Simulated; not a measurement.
# PHg, PBE: a self-consistent calculation at fixed positions

Program: an electronic-structure code (development build), plane waves with its own PAW datasets. The cell is a known structure type with other elements put in, at an estimated volume. It was generated, and needn't be a real material.

## Input

Lengths are in Å, energies in eV and positions fractional. Keys for the starting density, mixing and convergence are left out.

```yaml
crystal:
  lattice:
    - [3.374125, 0.0, 0.0]
    - [0.0, 3.374125, 0.0]
    - [0.0, 0.0, 3.374125]
  atoms:
    - { symbol: P, position: [0.0, 0.0, 0.0] }
    - { symbol: Hg, position: [0.5, 0.5, 0.5] }
kpoints:
  mp_grid: { grid: [5, 5, 5], shift: [0.0, 0.0, 0.0] }
magnetization:
  spin_polarized: false
scf:
  occupations: { method: fermi_dirac, width: 0.0469 }
  lower_state_search: "off"
hamiltonian:
  pseudopotentials: { kind: paw }
  xc: pbe
basis:
  ecutwfc: 420
```

## Result

- Free energy: -14567.6312 eV per cell, -7283.8156 eV per atom (its zero depends on the PAW datasets)
- Energy extrapolated to zero smearing: -14567.6213 eV per cell
- Valence electrons: 25
- k-points at the start of the run: 10
- Spin: not polarised

Electrons near each atom are the smooth valence density's integral over a sphere (radii in Å: P 1.39, Hg 1.40). The spheres may overlap, only waves up to 11 Å⁻¹ are summed, and the values aren't ionic charges.

| Atom | Electrons |
|---|---|
| P 1 | 4.10 |
| Hg 2 | 18.58 |

Long-wave Fourier components of the smooth valence density, as its integral over the cell times exp(-iG·r), in electrons:

| h k l | d, Å | Re | Im |
|---|---|---|---|
| 0 0 1 | 3.374 | -11.5 | 0.00 |
| 0 1 0 | 3.374 | -11.5 | 0.00 |
| 1 0 0 | 3.374 | -11.5 | 0.00 |
| 0 1 1 | 2.386 | 10.7 | 0.00 |
| 0 1 -1 | 2.386 | 10.7 | 0.00 |
| 1 0 1 | 2.386 | 10.7 | 0.00 |
| 1 0 -1 | 2.386 | 10.7 | 0.00 |
| 1 1 0 | 2.386 | 10.7 | 0.00 |
| 1 -1 0 | 2.386 | 10.7 | 0.00 |
| 1 1 1 | 1.948 | -7.21 | 0.00 |
| 1 1 -1 | 1.948 | -7.21 | 0.00 |
| 1 -1 1 | 1.948 | -7.21 | 0.00 |
| 1 -1 -1 | 1.948 | -7.21 | 0.00 |
| 0 0 2 | 1.687 | 5.63 | 0.00 |

This state isn't known to be the ground state.
